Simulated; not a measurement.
# Gd3NIn, a composed functional: a self-consistent calculation at fixed positions

Program: an electronic-structure code (development build), plane waves with its own PAW datasets. The cell is strained, with displaced atoms. It was generated, and needn't be a real material.

## Input

Lengths are in Å, energies in eV and positions fractional. Keys for the starting density, mixing and convergence are left out.

```yaml
crystal:
  lattice:
    - [5.008075, -0.010017, -0.058467]
    - [-0.010017, 4.776159, 0.024945]
    - [-0.058467, 0.024945, 5.067094]
  atoms:
    - { symbol: Gd, position: [0.499076, 0.476722, 0.015208] }
    - { symbol: Gd, position: [0.022253, 0.549571, 0.507452] }
    - { symbol: Gd, position: [0.520917, 0.021942, 0.550069] }
    - { symbol: "N", position: [0.517393, 0.514614, 0.503785] }
    - { symbol: In, position: [0.011233, 0.980857, 0.010571] }
kpoints:
  mp_grid: { grid: [4, 4, 4], shift: [0.0, 0.5, 0.5] }
magnetization:
  spin_polarized: false
scf:
  occupations: { method: gaussian, width: 0.0628 }
  lower_state_search: standard
hamiltonian:
  pseudopotentials: { kind: paw }
  xc: { exchange: r2scan, correlation: pbe }
basis:
  ecutwfc: 500
```

## Result

- Free energy: -34012.3072 eV per cell, -6802.4614 eV per atom (its zero depends on the PAW datasets)
- Valence electrons: 72
- Spin: not polarised

Electrons near each atom are the smooth valence density's integral over a sphere (radii in Å: Gd 1.40, N 1.02, In 1.40). The spheres may overlap, only waves up to 11 Å⁻¹ are summed, and the values aren't ionic charges.

| Atom | Electrons |
|---|---|
| Gd 1 | 15.84 |
| Gd 2 | 15.85 |
| Gd 3 | 15.91 |
| N 4 | 4.86 |
| In 5 | 11.53 |

Long-wave Fourier components of the smooth valence density, as its integral over the cell times exp(-iG·r), in electrons:

| h k l | d, Å | Re | Im |
|---|---|---|---|
| 0 0 1 | 5.066 | -7.71 | 3.16 |
| 1 0 0 | 5.007 | -8.31 | -0.47 |
| 0 1 0 | 4.776 | -7.50 | 1.99 |
| 1 0 -1 | 3.603 | 0.63 | 1.72 |
| 1 0 1 | 3.521 | -0.26 | -3.54 |
| 0 1 1 | 3.493 | 1.16 | 0.46 |
| 1 -1 0 | 3.463 | 0.64 | -5.42 |
| 0 1 -1 | 3.458 | 0.70 | -6.58 |
| 1 1 0 | 3.449 | 2.12 | 9.62 |
| 1 -1 -1 | 2.890 | 33.6 | 4.04 |
| 1 1 -1 | 2.863 | 33.0 | 0.40 |
| 1 1 1 | 2.840 | 31.1 | -9.13 |
| 1 -1 1 | 2.828 | 32.7 | -5.81 |
| 0 0 2 | 2.533 | 34.4 | -8.82 |

This state isn't known to be the ground state.
